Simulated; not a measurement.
# S2Au3K, PBE: a self-consistent calculation at fixed positions

Program: an electronic-structure code (development build), plane waves with its own PAW datasets. The cell is a known structure type with other elements put in, then strained and with its atoms displaced. It was generated, and needn't be a real material.

## Input

Lengths are in Å, energies in eV and positions fractional. Keys for the starting density, mixing and convergence are left out.

```yaml
crystal:
  lattice:
    - [6.19283, -0.039351, 0.018493]
    - [-3.130493, 5.236192, 0.02661]
    - [0.015172, 0.033968, 4.981058]
  atoms:
    - { symbol: S, position: [0.659074, 0.332206, 0.29244] }
    - { symbol: S, position: [0.335825, 0.672764, 0.717769] }
    - { symbol: Au, position: [0.508016, 0.000199, 0.000761] }
    - { symbol: Au, position: [0.00528, 0.497513, 0.994127] }
    - { symbol: Au, position: [0.491617, 0.487774, 0.011401] }
    - { symbol: K, position: [0.999752, 0.003997, 0.507653] }
kpoints:
  mp_grid: { grid: [4, 4, 4], shift: [0.5, 0.0, 0.5] }
magnetization:
  spin_polarized: false
scf:
  occupations: { method: cold, width: 0.0575 }
  lower_state_search: "off"
hamiltonian:
  pseudopotentials: { kind: paw }
  xc: pbe
basis:
  ecutwfc: 420
```

## Result

- Free energy: -42792.2815 eV per cell, -7132.0469 eV per atom (its zero depends on the PAW datasets)
- Energy extrapolated to zero smearing: -42792.2815 eV per cell
- Valence electrons: 78
- k-points at the start of the run: 32
- Spin: not polarised

Electrons near each atom are the smooth valence density's integral over a sphere (radii in Å: S 1.32, Au 1.40, K 1.40). The spheres may overlap, only waves up to 11 Å⁻¹ are summed, and the values aren't ionic charges.

| Atom | Electrons |
|---|---|
| S 1 | 5.66 |
| S 2 | 5.73 |
| Au 3 | 18.06 |
| Au 4 | 18.03 |
| Au 5 | 18.02 |
| K 6 | 7.78 |

Long-wave Fourier components of the smooth valence density, as its integral over the cell times exp(-iG·r), in electrons:

| h k l | d, Å | Re | Im |
|---|---|---|---|
| 1 -1 0 | 5.355 | -13.6 | 1.24 |
| 1 0 0 | 5.295 | -13.9 | -0.64 |
| 0 1 0 | 5.216 | -13.4 | -1.61 |
| 0 0 1 | 4.981 | 38.2 | -0.22 |
| 1 -1 -1 | 3.650 | -12.8 | 2.41 |
| 1 0 1 | 3.650 | -12.9 | 1.23 |
| 1 -1 1 | 3.644 | -24.3 | -0.28 |
| 0 1 1 | 3.627 | -24.2 | -0.20 |
| 1 0 -1 | 3.606 | -23.7 | -2.52 |
| 0 1 -1 | 3.578 | -12.6 | -1.68 |
| 2 -1 0 | 3.096 | -1.48 | -0.14 |
| 1 -2 0 | 3.049 | -1.46 | 1.53 |
| 1 1 0 | 3.015 | -1.63 | 2.22 |
| 2 -2 0 | 2.678 | 33.7 | -2.45 |

This state isn't known to be the ground state.
